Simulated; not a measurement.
# Sn4Fe2, PBE: a self-consistent calculation at fixed positions

Program: an electronic-structure code (development build), plane waves with its own PAW datasets. The cell is a known structure type with other elements put in, then strained and with its atoms displaced. It was generated, and needn't be a real material.

## Input

Lengths are in Å, energies in eV and positions fractional. Keys for the starting density, mixing and convergence are left out.

```yaml
crystal:
  lattice:
    - [0.024931, 4.241646, -0.03566]
    - [4.355846, 0.024931, 0.042093]
    - [2.121028, 2.192049, -7.103939]
  atoms:
    - { symbol: Sn, position: [0.442516, 0.447156, 0.160211] }
    - { symbol: Sn, position: [0.192214, 0.652928, 0.668959] }
    - { symbol: Sn, position: [0.358213, 0.836257, 0.341231] }
    - { symbol: Sn, position: [0.591127, 0.629967, 0.822527] }
    - { symbol: Fe, position: [0.956556, 0.013057, 0.001191] }
    - { symbol: Fe, position: [0.741442, 0.241156, 0.497762] }
kpoints:
  mp_grid: { grid: [5, 4, 3], shift: [0.5, 0.0, 0.5] }
magnetization:
  spin_polarized: false
scf:
  occupations: { method: fermi_dirac }
  lower_state_search: "off"
hamiltonian:
  pseudopotentials: { kind: paw }
  xc: pbe
basis:
  ecutwfc: 420
```

## Result

- Free energy: -33045.1100 eV per cell, -5507.5183 eV per atom (its zero depends on the PAW datasets)
- Energy extrapolated to zero smearing: -33044.8463 eV per cell
- Valence electrons: 88
- k-points at the start of the run: 31
- Spin: not polarised

Electrons near each atom are the smooth valence density's integral over a sphere (radii in Å: Sn 1.40, Fe 1.40). The spheres may overlap, only waves up to 11 Å⁻¹ are summed, and the values aren't ionic charges.

| Atom | Electrons |
|---|---|
| Sn 1 | 12.64 |
| Sn 2 | 12.85 |
| Sn 3 | 12.69 |
| Sn 4 | 12.80 |
| Fe 5 | 15.10 |
| Fe 6 | 15.11 |

Long-wave Fourier components of the smooth valence density, as the integral over the cell of the density times exp(-iG·r), in electrons:

| h k l | d, Å | Re | Im |
|---|---|---|---|
| 0 0 1 | 7.105 | -0.69 | 0.73 |
| 0 1 0 | 4.187 | -3.33 | 7.00 |
| 0 1 1 | 4.141 | -5.43 | -2.93 |
| 1 0 1 | 4.083 | 0.22 | 8.57 |
| 1 0 0 | 4.045 | -8.73 | 1.35 |
| 0 0 2 | 3.553 | 6.55 | -0.34 |
| 0 1 -1 | 3.238 | 12.4 | 11.3 |
| 1 0 2 | 3.187 | 11.7 | 14.3 |
| 0 1 2 | 3.175 | 12.4 | -11.3 |
| 1 0 -1 | 3.134 | 11.0 | -7.93 |
| 1 1 1 | 3.057 | -0.59 | -1.53 |
| 1 -1 0 | 3.021 | -0.65 | 9.40 |
| 1 1 0 | 2.809 | 36.0 | -0.14 |
| 1 1 2 | 2.806 | 37.3 | 0.15 |

This state isn't known to be the ground state. Spin polarisation was switched off, and a magnetic state may lie much lower.
